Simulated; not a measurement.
# Na2F2, PBE: a self-consistent calculation at fixed positions

Program: an electronic-structure code (development build), plane waves with its own PAW datasets. The cell is disordered. It was generated, and needn't be a real material.

## Input

Lengths are in Å, energies in eV and positions fractional. Keys for the starting density, mixing and convergence are left out.

```yaml
crystal:
  lattice:
    - [3.960456, 0.441261, 0.368511]
    - [0.173485, 4.286545, -0.446013]
    - [-0.743431, -0.567561, 3.495107]
  atoms:
    - { symbol: Na, position: [0.088936, 0.874791, 0.034212] }
    - { symbol: Na, position: [0.685757, 0.507003, 0.362654] }
    - { symbol: F, position: [0.543338, 0.063351, 0.901447] }
    - { symbol: F, position: [0.528267, 0.053675, 0.462709] }
kpoints:
  mp_grid: { grid: [5, 4, 5], shift: [0.5, 0.0, 0.5] }
magnetization:
  spin_polarized: false
scf:
  occupations: { method: fermi_dirac }
  lower_state_search: "off"
hamiltonian:
  pseudopotentials: { kind: paw }
  xc: pbe
basis:
  ecutwfc: 420
```

## Result

- Free energy: -4587.3244 eV per cell, -1146.8311 eV per atom (its zero depends on the PAW datasets)
- Energy extrapolated to zero smearing: -4587.3021 eV per cell
- Valence electrons: 32
- k-points at the start of the run: 51
- Spin: not polarised

Electrons near each atom are the smooth valence density's integral over a sphere (radii in Å: Na 1.40, F 0.96). The spheres may overlap, only waves up to 11 Å⁻¹ are summed, and the values aren't ionic charges.

| Atom | Electrons |
|---|---|
| Na 1 | 8.42 |
| Na 2 | 8.40 |
| F 3 | 6.74 |
| F 4 | 6.73 |

Long-wave Fourier components of the smooth valence density, as its integral over the cell times exp(-iG·r), in electrons:

| h k l | d, Å | Re | Im |
|---|---|---|---|
| 0 1 0 | 4.135 | 9.40 | 1.10 |
| 1 0 0 | 3.943 | -8.59 | 5.55 |
| 0 0 1 | 3.473 | 1.42 | -4.89 |
| 0 1 -1 | 3.063 | 6.08 | -1.28 |
| 1 1 0 | 3.024 | -0.24 | 1.38 |
| 1 0 -1 | 2.744 | 4.64 | -6.02 |
| 1 -1 0 | 2.709 | -5.96 | -13.4 |
| 1 1 -1 | 2.645 | 11.0 | 9.61 |
| 1 0 1 | 2.486 | 10.5 | -7.37 |
| 0 1 1 | 2.382 | 9.04 | 9.01 |
| 1 -1 1 | 2.243 | -4.74 | -5.53 |
| 0 2 0 | 2.067 | 11.4 | -0.40 |
| 1 -1 -1 | 2.043 | 4.97 | 1.61 |
| 1 1 1 | 2.034 | 0.19 | 1.08 |

This state isn't known to be the ground state.
